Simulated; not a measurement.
# LaCu2, r2SCAN0: a self-consistent calculation at fixed positions

Program: an electronic-structure code (development build), plane waves with its own PAW datasets. The cell matches entry 1524225 of the Crystallography Open Database, at 1.021 times its volume per atom.

## Input

Lengths are in Å, energies in eV and positions fractional. Keys for the starting density, mixing and convergence are left out.

```yaml
crystal:
  lattice:
    - [4.37465115, 0.0, 0.0]
    - [-2.18732557, 3.78855864, 0.0]
    - [0.0, 0.0, 3.84506162]
  atoms:
    - { symbol: La, position: [0.0, 0.0, 0.0], spin: 0.0 }
    - { symbol: Cu, position: [0.3333, 0.6667, 0.5], spin: 1.0 }
    - { symbol: Cu, position: [0.6666, 0.3333, 0.5], spin: -1.0 }
kpoints:
  mp_grid: { grid: [3, 3, 3], shift: [0, 0, 0] }
magnetization:
  spin_polarized: true
scf:
  occupations: { method: gaussian, width: 0.1086 }
hamiltonian:
  pseudopotentials: { kind: paw }
  xc: r2scan0
basis:
  ecutwfc: 500
```

## Result

The hybrid ran on the mesh above. Its free energy and density were then corrected to a 5×5×5 mesh, by adding the change that an r2SCAN run showed between the two meshes.

- Free energy: -19523.1546 eV per cell, -6507.7182 eV per atom (its zero depends on the PAW datasets)
- Valence electrons: 49
- k-points at the start of the run: 10
- Spin: collinear
- Total spin moment of the cell: about 0.9 μB

Electrons near each atom are the smooth valence density's integral over a sphere (radii in Å: La 1.40, Cu 1.40). The spheres may overlap, only waves up to 11 Å⁻¹ are summed, and the values aren't ionic charges. The spin moments are the program's own, from other spheres that don't overlap.

| Atom | Electrons | Spin moment, μB |
|---|---|---|
| La 1 | 8.21 | 0.22 |
| Cu 2 | 18.62 | 0.05 |
| Cu 3 | 18.62 | 0.05 |

Long-wave Fourier components of the smooth valence density, as its integral over the cell times exp(-iG·r), in electrons:

| h k l | d, Å | Re | Im |
|---|---|---|---|
| 0 0 1 | 3.845 | -26.6 | 0.00 |
| 1 0 0 | 3.789 | -10.5 | -0.01 |
| 1 -1 0 | 3.789 | -10.5 | -0.01 |
| 0 1 0 | 3.789 | -10.5 | 0.00 |
| 1 0 1 | 2.699 | 17.1 | 0.00 |
| 1 0 -1 | 2.699 | 17.1 | 0.00 |
| 1 -1 1 | 2.699 | 17.1 | 0.00 |
| 1 -1 -1 | 2.699 | 17.1 | 0.00 |
| 0 1 1 | 2.699 | 17.1 | 0.00 |
| 0 1 -1 | 2.699 | 17.1 | 0.00 |
| 2 -1 0 | 2.187 | 26.3 | 0.02 |
| 1 1 0 | 2.187 | 26.3 | 0.01 |
| 1 -2 0 | 2.187 | 26.3 | 0.01 |
| 0 0 2 | 1.923 | 23.4 | 0.00 |

This state isn't known to be the ground state.
